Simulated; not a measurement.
# Cs2O4Cu6, PBE: a self-consistent calculation at fixed positions

Program: an electronic-structure code (development build), plane waves with its own PAW datasets. The cell is a slab in vacuum. It was generated, and needn't be a real material.

## Input

Lengths are in Å, energies in eV and positions fractional. Keys for the starting density, mixing and convergence are left out.

```yaml
crystal:
  lattice:
    - [5.179326, 0.0, 0.0]
    - [2.619781, -4.432636, 0.0]
    - [0.0, 0.0, 19.720564]
  atoms:
    - { symbol: Cs, position: [0.007478, 0.003484, 0.045306] }
    - { symbol: Cs, position: [0.020303, 0.062598, 0.327582] }
    - { symbol: O, position: [0.352678, 0.375958, 0.238639] }
    - { symbol: O, position: [0.365515, 0.421964, 0.526039] }
    - { symbol: O, position: [0.678815, 0.685933, 0.13168] }
    - { symbol: O, position: [0.686495, 0.744783, 0.416015] }
    - { symbol: Cu, position: [0.014766, 0.531546, 0.18659] }
    - { symbol: Cu, position: [0.028973, 0.585075, 0.471137] }
    - { symbol: Cu, position: [0.51285, 0.534931, 0.186636] }
    - { symbol: Cu, position: [0.524269, 0.595712, 0.468322] }
    - { symbol: Cu, position: [0.515957, 0.028409, 0.183368] }
    - { symbol: Cu, position: [0.53559, 0.088819, 0.470301] }
kpoints:
  mp_grid: { grid: [4, 4, 1], shift: [0.0, 0.0, 0.0] }
magnetization:
  spin_polarized: false
scf:
  occupations: { method: gaussian, width: 0.1384 }
  lower_state_search: "off"
hamiltonian:
  pseudopotentials: { kind: paw }
  xc: pbe
basis:
  ecutwfc: 420
```

## Result

- Free energy: -53359.5763 eV per cell, -4446.6314 eV per atom (its zero depends on the PAW datasets)
- Energy extrapolated to zero smearing: -53359.5550 eV per cell
- Valence electrons: 156
- k-points at the start of the run: 10
- Spin: not polarised

Electrons near each atom are the smooth valence density's integral over a sphere (radii in Å: Cs 1.40, O 0.95, Cu 1.40). The spheres may overlap, only waves up to 11 Å⁻¹ are summed, and the values aren't ionic charges.

| Atom | Electrons |
|---|---|
| Cs 1 | 6.68 |
| Cs 2 | 6.69 |
| O 3 | 5.71 |
| O 4 | 5.63 |
| O 5 | 5.71 |
| O 6 | 5.72 |
| Cu 7 | 19.19 |
| Cu 8 | 19.03 |
| Cu 9 | 19.51 |
| Cu 10 | 19.34 |
| Cu 11 | 19.11 |
| Cu 12 | 19.08 |

Long-wave Fourier components of the smooth valence density, as its integral over the cell times exp(-iG·r), in electrons:

| h k l | d, Å | Re | Im |
|---|---|---|---|
| 0 0 1 | 19.721 | -35.7 | -85.1 |
| 0 0 2 | 9.860 | 17.6 | -21.0 |
| 0 0 3 | 6.574 | -94.4 | -15.5 |
| 0 0 4 | 4.930 | 35.8 | 78.9 |
| 1 1 0 | 4.485 | -26.2 | 16.9 |
| 1 0 0 | 4.459 | -33.5 | 5.19 |
| 0 1 0 | 4.433 | -30.7 | 14.8 |
| 1 1 1 | 4.374 | 12.6 | 3.25 |
| 1 1 -1 | 4.374 | 4.88 | -31.0 |
| 1 0 1 | 4.349 | 18.8 | 17.9 |
| 1 0 -1 | 4.349 | 11.4 | -17.5 |
| 0 1 1 | 4.325 | 19.9 | 11.0 |
| 0 1 -1 | 4.325 | 6.78 | -22.1 |
| 1 1 2 | 4.083 | 2.43 | 15.0 |

This state isn't known to be the ground state.
